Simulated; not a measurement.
# Hg4Cu2Hf2, r2SCAN: a self-consistent calculation at fixed positions

Program: an electronic-structure code (development build), plane waves with its own PAW datasets. The cell is strained, with displaced atoms. It was generated, and needn't be a real material.

## Input

Lengths are in Å, energies in eV and positions fractional. Keys for the starting density, mixing and convergence are left out.

```yaml
crystal:
  lattice:
    - [-3.474768, 6.817698, 3.446973]
    - [3.500541, 0.024014, 3.424717]
    - [3.491112, 3.400299, 0.033443]
  atoms:
    - { symbol: Hg, position: [0.980321, 0.945987, 0.007513] }
    - { symbol: Hg, position: [0.452836, 0.51604, 0.000673] }
    - { symbol: Hg, position: [0.350425, 0.110898, 0.742418] }
    - { symbol: Hg, position: [0.892404, 0.605305, 0.759206] }
    - { symbol: Cu, position: [0.240917, 0.744892, 0.488231] }
    - { symbol: Cu, position: [0.740866, 0.24206, 0.503754] }
    - { symbol: Hf, position: [0.138677, 0.429526, 0.249439] }
    - { symbol: Hf, position: [0.632968, 0.865862, 0.231951] }
kpoints:
  mp_grid: { grid: [3, 5, 5], shift: [0.5, 0.5, 0.5] }
magnetization:
  spin_polarized: false
scf:
  occupations: { method: fermi_dirac }
  lower_state_search: "off"
hamiltonian:
  pseudopotentials: { kind: paw }
  xc: r2scan
basis:
  ecutwfc: 500
```

## Result

- Free energy: -100037.1891 eV per cell, -12504.6486 eV per atom (its zero depends on the PAW datasets)
- Energy extrapolated to zero smearing: -100037.1390 eV per cell
- Valence electrons: 170
- k-points at the start of the run: 38
- Spin: not polarised

Electrons near each atom are the smooth valence density's integral over a sphere (radii in Å: Hg 1.40, Cu 1.40, Hf 1.40). The spheres may overlap, only waves up to 11 Å⁻¹ are summed, and the values aren't ionic charges.

| Atom | Electrons |
|---|---|
| Hg 1 | 18.83 |
| Hg 2 | 18.83 |
| Hg 3 | 18.64 |
| Hg 4 | 18.63 |
| Cu 5 | 18.48 |
| Cu 6 | 18.36 |
| Hf 7 | 23.97 |
| Hf 8 | 23.66 |

Long-wave Fourier components of the smooth valence density, as its integral over the cell times exp(-iG·r), in electrons:

| h k l | d, Å | Re | Im |
|---|---|---|---|
| 1 0 0 | 7.944 | 3.54 | -7.06 |
| 0 1 1 | 4.203 | 7.90 | 13.6 |
| 0 1 0 | 4.115 | -5.82 | 12.8 |
| 1 0 1 | 4.094 | 0.79 | 2.77 |
| 1 1 1 | 3.992 | 6.19 | 13.7 |
| 2 0 0 | 3.972 | -11.9 | -2.37 |
| 1 -1 0 | 3.954 | -9.21 | 11.8 |
| 0 0 1 | 3.939 | 0.28 | -11.5 |
| 1 -1 -1 | 3.489 | -6.83 | 4.44 |
| 1 1 0 | 3.413 | -6.32 | 16.1 |
| 2 0 1 | 3.398 | -7.80 | 16.6 |
| 2 -1 0 | 3.153 | -6.89 | -10.2 |
| 2 1 1 | 3.152 | -0.51 | -14.5 |
| 1 0 -1 | 3.148 | -0.29 | -2.00 |

This state isn't known to be the ground state.
